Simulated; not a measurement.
# Si2Cu, PBE: a self-consistent calculation at fixed positions

Program: an electronic-structure code (development build), plane waves with its own PAW datasets. The cell is a known structure type with other elements put in, at an estimated volume. It was generated, and needn't be a real material.

## Input

Lengths are in Å, energies in eV and positions fractional. Keys for the starting density, mixing and convergence are left out.

```yaml
crystal:
  lattice:
    - [2.762015, 0.0, 0.0]
    - [0.0, 2.762015, 0.0]
    - [0.0, 0.0, 5.69873]
  atoms:
    - { symbol: Si, position: [0.5, 0.5, 0.295] }
    - { symbol: Si, position: [0.5, 0.5, 0.705] }
    - { symbol: Cu, position: [0.0, 0.0, 0.0] }
kpoints:
  mp_grid: { grid: [6, 6, 3], shift: [0.5, 0.5, 0.0] }
magnetization:
  spin_polarized: false
scf:
  occupations: { method: fermi_dirac, width: 0.0263 }
  lower_state_search: "off"
hamiltonian:
  pseudopotentials: { kind: paw }
  xc: pbe
basis:
  ecutwfc: 420
```

## Result

- Free energy: -7895.8932 eV per cell, -2631.9644 eV per atom (its zero depends on the PAW datasets)
- Energy extrapolated to zero smearing: -7895.8914 eV per cell
- Valence electrons: 27
- k-points at the start of the run: 12
- Spin: not polarised

Electrons near each atom are the smooth valence density's integral over a sphere (radii in Å: Si 1.40, Cu 1.40). The spheres may overlap, only waves up to 11 Å⁻¹ are summed, and the values aren't ionic charges.

| Atom | Electrons |
|---|---|
| Si 1 | 3.43 |
| Si 2 | 3.43 |
| Cu 3 | 18.77 |

Long-wave Fourier components of the smooth valence density, as its integral over the cell times exp(-iG·r), in electrons:

| h k l | d, Å | Re | Im |
|---|---|---|---|
| 0 0 1 | 5.699 | 15.9 | 0.00 |
| 0 0 2 | 2.849 | 12.7 | 0.00 |
| 0 1 0 | 2.762 | 12.4 | 0.00 |
| 1 0 0 | 2.762 | 12.4 | 0.00 |
| 0 1 1 | 2.486 | 13.5 | 0.00 |
| 0 1 -1 | 2.486 | 13.5 | 0.00 |
| 1 0 1 | 2.486 | 13.5 | 0.00 |
| 1 0 -1 | 2.486 | 13.5 | 0.00 |
| 0 1 2 | 1.983 | 11.2 | 0.00 |
| 0 1 -2 | 1.983 | 11.2 | 0.00 |
| 1 0 2 | 1.983 | 11.2 | 0.00 |
| 1 0 -2 | 1.983 | 11.2 | 0.00 |
| 1 1 0 | 1.953 | 11.1 | 0.00 |
| 1 -1 0 | 1.953 | 11.1 | 0.00 |

This state isn't known to be the ground state.
